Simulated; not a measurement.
# SSc, HSE06: a self-consistent calculation at fixed positions

Program: an electronic-structure code (development build), plane waves with its own PAW datasets. The cell is a known structure type with other elements put in, at an estimated volume. It was generated, and needn't be a real material.

## Input

Lengths are in Å, energies in eV and positions fractional. Keys for the starting density, mixing and convergence are left out.

```yaml
crystal:
  lattice:
    - [0.0, 2.60399, 2.60399]
    - [2.60399, 0.0, 2.60399]
    - [2.60399, 2.60399, 0.0]
  atoms:
    - { symbol: S, position: [0.5, 0.5, 0.5] }
    - { symbol: Sc, position: [0.0, 0.0, 0.0] }
kpoints:
  mp_grid: { grid: [4, 4, 4], shift: [0, 0, 0] }
magnetization:
  spin_polarized: false
scf:
  occupations: { method: fermi_dirac }
hamiltonian:
  pseudopotentials: { kind: paw }
  xc: hse06
basis:
  ecutwfc: 420
```

## Result

The hybrid ran on the mesh above. Its free energy and density were then corrected to a 6×6×6 mesh, by adding the change that a PBE run showed between the two meshes.

- Free energy: -3042.5070 eV per cell, -1521.2535 eV per atom (its zero depends on the PAW datasets)
- Valence electrons: 17
- k-points at the start of the run: 8
- Spin: not polarised

Electrons near each atom are the smooth valence density's integral over a sphere (radii in Å: S 1.32, Sc 1.40). The spheres may overlap, only waves up to 11 Å⁻¹ are summed, and the values aren't ionic charges.

| Atom | Electrons |
|---|---|
| S 1 | 5.58 |
| Sc 2 | 9.61 |

Long-wave Fourier components of the smooth valence density, as its integral over the cell times exp(-iG·r), in electrons:

| h k l | d, Å | Re | Im |
|---|---|---|---|
| 0 0 1 | 3.007 | 3.63 | 0.00 |
| 0 1 0 | 3.007 | 3.63 | 0.00 |
| 1 0 0 | 3.007 | 3.63 | 0.00 |
| 1 1 1 | 3.007 | 3.63 | 0.00 |
| 0 1 1 | 2.604 | 7.49 | 0.00 |
| 1 0 1 | 2.604 | 7.49 | 0.00 |
| 1 1 0 | 2.604 | 7.49 | 0.00 |
| 0 1 -1 | 1.841 | 4.08 | 0.00 |
| 1 0 -1 | 1.841 | 4.08 | 0.00 |
| 1 1 2 | 1.841 | 4.08 | 0.00 |
| 1 2 1 | 1.841 | 4.08 | 0.00 |
| 1 -1 0 | 1.841 | 4.08 | 0.00 |
| 2 1 1 | 1.841 | 4.08 | 0.00 |
| 0 1 2 | 1.570 | 2.65 | 0.00 |

This state isn't known to be the ground state.
